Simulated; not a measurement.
# O4Br2Cd2Bi2, a composed functional: a self-consistent calculation at fixed positions

Program: an electronic-structure code (development build), plane waves with its own PAW datasets. The cell is a known structure type with other elements put in, then strained and with its atoms displaced. It was generated, and needn't be a real material.

## Input

Lengths are in Å, energies in eV and positions fractional. Keys for the starting density, mixing and convergence are left out.

```yaml
crystal:
  lattice:
    - [7.849263, 0.082417, -0.023053]
    - [0.044965, 4.179073, 0.037299]
    - [-1.270829, 0.04034, 6.224031]
  atoms:
    - { symbol: O, position: [0.869086, 0.201191, 0.54708] }
    - { symbol: O, position: [0.126877, 0.699799, 0.434771] }
    - { symbol: O, position: [0.454025, 0.280217, 0.574605] }
    - { symbol: O, position: [0.631003, 0.6945, 0.469578] }
    - { symbol: Br, position: [0.830105, 0.760078, 0.084443] }
    - { symbol: Br, position: [0.187949, 0.222478, 0.934648] }
    - { symbol: Cd, position: [0.896104, 0.799392, 0.64313] }
    - { symbol: Cd, position: [0.096334, 0.235865, 0.336559] }
    - { symbol: Bi, position: [0.579112, 0.235488, 0.313984] }
    - { symbol: Bi, position: [0.438113, 0.723473, 0.700933] }
kpoints:
  mp_grid: { grid: [3, 4, 3], shift: [0.5, 0.0, 0.5] }
magnetization:
  spin_polarized: false
scf:
  occupations: { method: fermi_dirac, width: 0.0426 }
  lower_state_search: "off"
hamiltonian:
  pseudopotentials: { kind: paw }
  xc: { exchange: b88, correlation: pbe }
basis:
  ecutwfc: 420
```

## Result

- Free energy: -49290.2501 eV per cell, -4929.0250 eV per atom (its zero depends on the PAW datasets)
- Energy extrapolated to zero smearing: -49290.2501 eV per cell
- Valence electrons: 108
- k-points at the start of the run: 19
- Spin: not polarised

Electrons near each atom are the smooth valence density's integral over a sphere (radii in Å: O 0.95, Br 1.40, Cd 1.40, Bi 1.40). The spheres may overlap, only waves up to 11 Å⁻¹ are summed, and the values aren't ionic charges.

| Atom | Electrons |
|---|---|
| O 1 | 5.71 |
| O 2 | 5.54 |
| O 3 | 5.73 |
| O 4 | 5.66 |
| Br 5 | 6.05 |
| Br 6 | 6.06 |
| Cd 7 | 19.20 |
| Cd 8 | 18.69 |
| Bi 9 | 12.73 |
| Bi 10 | 12.69 |

Long-wave Fourier components of the smooth valence density, as its integral over the cell times exp(-iG·r), in electrons:

| h k l | d, Å | Re | Im |
|---|---|---|---|
| 1 0 0 | 7.684 | 10.1 | 4.42 |
| 0 0 1 | 6.220 | -40.1 | -0.62 |
| 1 0 -1 | 5.401 | 0.94 | -0.74 |
| 1 0 1 | 4.416 | -8.18 | -9.84 |
| 0 1 0 | 4.178 | 3.79 | -0.97 |
| 2 0 0 | 3.842 | 19.7 | -2.61 |
| 1 1 0 | 3.709 | -6.43 | 4.64 |
| 1 -1 0 | 3.634 | 21.8 | 3.13 |
| 2 0 -1 | 3.613 | 23.3 | -0.14 |
| 0 1 1 | 3.497 | -30.7 | 0.80 |
| 0 1 -1 | 3.440 | 30.3 | -1.79 |
| 1 1 -1 | 3.308 | 1.05 | -9.24 |
| 1 -1 -1 | 3.302 | -4.38 | -5.86 |
| 1 0 -2 | 3.111 | -12.7 | 2.69 |

This state isn't known to be the ground state.
